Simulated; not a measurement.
# LaRbO2, HSE06: a self-consistent calculation at fixed positions

Program: an electronic-structure code (development build), plane waves with its own PAW datasets. The cell is strained, with displaced atoms. It was generated, and needn't be a real material.

## Input

Lengths are in Å, energies in eV and positions fractional. Keys for the starting density, mixing and convergence are left out.

```yaml
crystal:
  lattice:
    - [3.586131, 0.008781, -0.033956]
    - [-1.78546, 3.384016, -0.039946]
    - [-0.064524, -2.374022, 6.481379]
  atoms:
    - { symbol: La, position: [0.528497, 0.050923, 0.522591] }
    - { symbol: Rb, position: [0.002118, 0.989027, 0.002577] }
    - { symbol: O, position: [0.212659, 0.445477, 0.660319] }
    - { symbol: O, position: [0.796698, 0.549678, 0.313027] }
kpoints:
  mp_grid: { grid: [4, 3, 2], shift: [0, 0, 0] }
magnetization:
  spin_polarized: false
scf:
  occupations: { method: fermi_dirac }
hamiltonian:
  pseudopotentials: { kind: paw }
  xc: hse06
basis:
  ecutwfc: 420
```

## Result

The hybrid ran on the mesh above. Its free energy and density were then corrected to a 6×6×3 mesh, by adding the change that a PBE run showed between the two meshes.

- Free energy: -10663.7372 eV per cell, -2665.9343 eV per atom (its zero depends on the PAW datasets)
- Valence electrons: 32
- k-points at the start of the run: 14
- Spin: not polarised

Electrons near each atom are the smooth valence density's integral over a sphere (radii in Å: La 1.40, Rb 1.40, O 0.95). The spheres may overlap, only waves up to 11 Å⁻¹ are summed, and the values aren't ionic charges.

| Atom | Electrons |
|---|---|
| La 1 | 8.34 |
| Rb 2 | 7.50 |
| O 3 | 5.76 |
| O 4 | 5.63 |

Long-wave Fourier components of the smooth valence density, as the integral over the cell of the density times exp(-iG·r), in electrons:

| h k l | d, Å | Re | Im |
|---|---|---|---|
| 0 0 1 | 6.440 | -6.52 | 0.53 |
| 0 1 -1 | 3.356 | 1.54 | 1.14 |
| 0 0 2 | 3.220 | 3.38 | -2.37 |
| 0 1 0 | 3.162 | -0.48 | -1.20 |
| 1 -1 0 | 3.122 | 0.72 | -1.00 |
| 1 0 0 | 3.116 | 2.65 | 0.63 |
| 1 0 -1 | 3.046 | -0.68 | 0.89 |
| 1 -1 1 | 3.006 | -0.24 | -0.74 |
| 0 1 -2 | 2.819 | 14.7 | -0.82 |
| 1 -1 -1 | 2.647 | 13.8 | -0.26 |
| 1 0 1 | 2.614 | 12.5 | -0.74 |
| 0 1 1 | 2.504 | 6.28 | 2.02 |
| 1 0 -2 | 2.493 | 5.26 | -1.25 |
| 1 -1 2 | 2.447 | 6.31 | 0.80 |

This state isn't known to be the ground state.
